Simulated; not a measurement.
# Sm6Ge10, PBE: a self-consistent calculation at fixed positions

Program: an electronic-structure code (development build), plane waves with its own PAW datasets. The cell is strained, with displaced atoms. It was generated, and needn't be a real material.

## Input

Lengths are in Å, energies in eV and positions fractional. Keys for the starting density, mixing and convergence are left out.

```yaml
crystal:
  lattice:
    - [-5.797658, -0.009971, -0.000271]
    - [2.899151, -0.001361, 6.905868]
    - [2.913778, 8.686706, -0.007858]
  atoms:
    - { symbol: Sm, position: [0.004195, 0.009487, 0.996815] }
    - { symbol: Sm, position: [0.278883, 0.479578, 0.492364] }
    - { symbol: Sm, position: [0.582523, 0.526063, 0.177553] }
    - { symbol: Sm, position: [0.951891, 0.495392, 0.816627] }
    - { symbol: Sm, position: [0.328165, 0.985349, 0.678389] }
    - { symbol: Sm, position: [0.665903, 0.985707, 0.341493] }
    - { symbol: Ge, position: [0.429351, 0.900215, 0.986361] }
    - { symbol: Ge, position: [0.686008, 0.360295, 0.494885] }
    - { symbol: Ge, position: [0.928036, 0.308189, 0.141905] }
    - { symbol: Ge, position: [0.377407, 0.321007, 0.852892] }
    - { symbol: Ge, position: [0.800458, 0.83422, 0.627283] }
    - { symbol: Ge, position: [0.026333, 0.817904, 0.35745] }
    - { symbol: Ge, position: [0.183199, 0.702464, 0.157464] }
    - { symbol: Ge, position: [0.454388, 0.671451, 0.82037] }
    - { symbol: Ge, position: [0.874295, 0.155357, 0.665591] }
    - { symbol: Ge, position: [0.296247, 0.223666, 0.318205] }
kpoints:
  mp_grid: { grid: [4, 3, 2], shift: [0.0, 0.0, 0.0] }
magnetization:
  spin_polarized: false
scf:
  occupations: { method: fermi_dirac }
  lower_state_search: "off"
hamiltonian:
  pseudopotentials: { kind: paw }
  xc: pbe
basis:
  ecutwfc: 420
```

## Result

- Free energy: -92398.3001 eV per cell, -5774.8938 eV per atom (its zero depends on the PAW datasets)
- Energy extrapolated to zero smearing: -92396.0592 eV per cell
- Valence electrons: 236
- k-points at the start of the run: 14
- Spin: not polarised

Electrons near each atom are the smooth valence density's integral over a sphere (radii in Å: Sm 1.40, Ge 1.40). The spheres may overlap, only waves up to 11 Å⁻¹ are summed, and the values aren't ionic charges.

| Atom | Electrons |
|---|---|
| Sm 1 | 13.74 |
| Sm 2 | 13.77 |
| Sm 3 | 13.80 |
| Sm 4 | 13.80 |
| Sm 5 | 13.85 |
| Sm 6 | 13.82 |
| Ge 7 | 13.11 |
| Ge 8 | 13.29 |
| Ge 9 | 12.92 |
| Ge 10 | 12.96 |
| Ge 11 | 13.15 |
| Ge 12 | 12.96 |
| Ge 13 | 13.12 |
| Ge 14 | 13.17 |
| Ge 15 | 13.27 |
| Ge 16 | 13.33 |

Long-wave Fourier components of the smooth valence density, as its integral over the cell times exp(-iG·r), in electrons:

| h k l | d, Å | Re | Im |
|---|---|---|---|
| 0 0 1 | 8.682 | -2.44 | 1.12 |
| 0 1 0 | 6.906 | 3.51 | -1.08 |
| 0 1 -1 | 5.409 | -2.20 | 6.10 |
| 0 1 1 | 5.400 | -2.27 | 14.0 |
| 1 0 -1 | 5.114 | 2.69 | -10.9 |
| 1 -1 -1 | 5.113 | 0.72 | 7.03 |
| 1 -1 0 | 5.106 | 2.85 | 8.75 |
| 1 0 0 | 5.103 | -0.28 | -8.10 |
| 0 0 2 | 4.341 | -14.3 | 1.80 |
| 1 0 -2 | 3.935 | -19.7 | 20.9 |
| 1 -1 -2 | 3.932 | -9.76 | -12.4 |
| 1 -1 1 | 3.922 | -19.3 | 5.12 |
| 1 0 1 | 3.919 | -2.52 | -22.6 |
| 0 1 -2 | 3.678 | 3.07 | 2.36 |

This state isn't known to be the ground state.
